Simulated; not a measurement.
# KYbSe2, r2SCAN with spin-orbit coupling: a self-consistent calculation at fixed positions

Program: an electronic-structure code (development build), plane waves with its own PAW datasets. The cell is strained, with displaced atoms. It was generated, and needn't be a real material.

## Input

Lengths are in Å, energies in eV and positions fractional. Keys for the starting density, mixing and convergence are left out.

```yaml
crystal:
  lattice:
    - [2.071583, 3.599998, -0.005567]
    - [-2.068738, 3.598355, -0.018913]
    - [-2.045125, 1.172891, 7.65716]
  atoms:
    - { symbol: K, position: [0.546035, 0.975468, 0.502865] }
    - { symbol: Yb, position: [0.991752, 0.974835, 0.99408], spin: 1, spin_axis: [-0.25526, 0.14639, 0.95573] }
    - { symbol: Se, position: [0.271347, 0.464151, 0.799883] }
    - { symbol: Se, position: [0.744115, 0.521814, 0.213894] }
kpoints:
  mp_grid: { grid: [5, 5, 3], shift: [0.0, 0.0, 0.0] }
magnetization:
  noncollinear: true
  spin_orbit: true
scf:
  occupations: { method: fermi_dirac }
hamiltonian:
  pseudopotentials: { kind: paw_fr }
  xc: r2scan
basis:
  ecutwfc: 500
```

## Result

- Free energy: -26280.8850 eV per cell, -6570.2212 eV per atom (its zero depends on the PAW datasets)
- Energy extrapolated to zero smearing: -26280.8262 eV per cell
- Valence electrons: 65
- k-points at the start of the run: 75
- Spin: spinor wavefunctions
- Total spin moment of the cell: about (-0.2, 0.1, 0.6) μB

Electrons near each atom are the smooth valence density's integral over a sphere (radii in Å: K 1.40, Yb 1.40, Se 1.40). The spheres may overlap, only waves up to 11 Å⁻¹ are summed, and the values aren't ionic charges. The spin moments are the program's own, under a smooth weight round each atom that overlaps its neighbours', so an atom can show some of a neighbour's spin and they needn't add up to the total.

| Atom | Electrons | Spin moment (x, y, z), μB |
|---|---|---|
| K 1 | 7.86 | 0.00, 0.00, 0.00 |
| Yb 2 | 21.88 | -0.13, 0.07, 0.50 |
| Se 3 | 15.16 | -0.01, 0.00, 0.03 |
| Se 4 | 15.08 | -0.01, 0.01, 0.04 |

Long-wave Fourier components of the smooth valence density, as the integral over the cell of the density times exp(-iG·r), in electrons:

| h k l | d, Å | Re | Im |
|---|---|---|---|
| 0 0 1 | 7.668 | 22.2 | 0.60 |
| 0 0 2 | 3.834 | 2.91 | 3.03 |
| 1 1 0 | 3.559 | 9.37 | 4.53 |
| 1 0 0 | 3.549 | 10.2 | 2.66 |
| 0 1 1 | 3.540 | 9.56 | 2.66 |
| 0 1 0 | 3.434 | -0.48 | 2.61 |
| 1 1 1 | 3.428 | -0.82 | 4.57 |
| 1 0 -1 | 3.425 | -0.41 | -1.13 |
| 1 1 -1 | 3.060 | 42.1 | 3.05 |
| 1 0 1 | 3.048 | 42.0 | -2.00 |
| 0 1 2 | 3.032 | 41.7 | 3.49 |
| 0 1 -1 | 2.841 | 1.79 | 0.30 |
| 1 0 -2 | 2.827 | 1.89 | 0.50 |
| 1 1 2 | 2.825 | 1.40 | 6.07 |

This state isn't known to be the ground state.
